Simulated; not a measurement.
# AuMg, a composed functional: a self-consistent calculation at fixed positions

Program: an electronic-structure code (development build), plane waves with its own PAW datasets. The system is an isolated atom, molecule or cluster in a periodic box.

## Input

Lengths are in Å, energies in eV and positions fractional. Keys for the starting density, mixing and convergence are left out.

```yaml
crystal:
  lattice:
    - [10.781435, 0.0, 0.0]
    - [0.0, 13.117506, 0.0]
    - [0.0, 0.0, 11.318767]
  atoms:
    - { symbol: Au, position: [0.377867, 0.014422, 0.257264] }
    - { symbol: Mg, position: [0.543534, 0.897705, 0.306375] }
kpoints:
  mp_grid: { grid: [1, 1, 1], shift: [0.0, 0.0, 0.0] }
magnetization:
  spin_polarized: false
scf:
  occupations: { method: fermi_dirac }
  lower_state_search: "off"
hamiltonian:
  pseudopotentials: { kind: paw }
  xc:
    exchange: { pbe: { weight: 1.0, kappa: 0.642, mu: 0.1563 } }
    correlation: pbe
basis:
  ecutwfc: 420
```

## Result

- Free energy: -14953.6358 eV per cell, -7476.8179 eV per atom (its zero depends on the PAW datasets)
- Energy extrapolated to zero smearing: -14953.5665 eV per cell
- Valence electrons: 29
- k-points at the start of the run: 1
- Spin: not polarised

Electrons near each atom are the smooth valence density's integral over a sphere (radii in Å: Au 1.40, Mg 1.40). The spheres may overlap, only waves up to 11 Å⁻¹ are summed, and the values aren't ionic charges.

| Atom | Electrons |
|---|---|
| Au 1 | 17.75 |
| Mg 2 | 8.83 |

Long-wave Fourier components of the smooth valence density, as its integral over the cell times exp(-iG·r), in electrons:

| h k l | d, Å | Re | Im |
|---|---|---|---|
| 0 1 0 | 13.117 | 26.2 | 4.03 |
| 0 0 1 | 11.319 | -4.13 | -27.3 |
| 1 0 0 | 10.781 | -22.3 | -10.2 |
| 0 1 1 | 8.569 | 0.20 | -26.6 |
| 0 1 -1 | 8.569 | -6.95 | 23.0 |
| 1 1 0 | 8.329 | -22.5 | -14.5 |
| 1 -1 0 | 8.329 | -17.4 | -6.32 |
| 1 0 1 | 7.807 | -6.36 | 20.7 |
| 1 0 -1 | 7.807 | 13.6 | -21.3 |
| 1 1 1 | 6.708 | -10.3 | 22.9 |
| 1 1 -1 | 6.708 | 17.3 | -19.6 |
| 1 -1 1 | 6.708 | -4.07 | 14.6 |
| 1 -1 -1 | 6.708 | 8.80 | -18.3 |
| 0 2 0 | 6.559 | 19.4 | 5.46 |

This state isn't known to be the ground state.
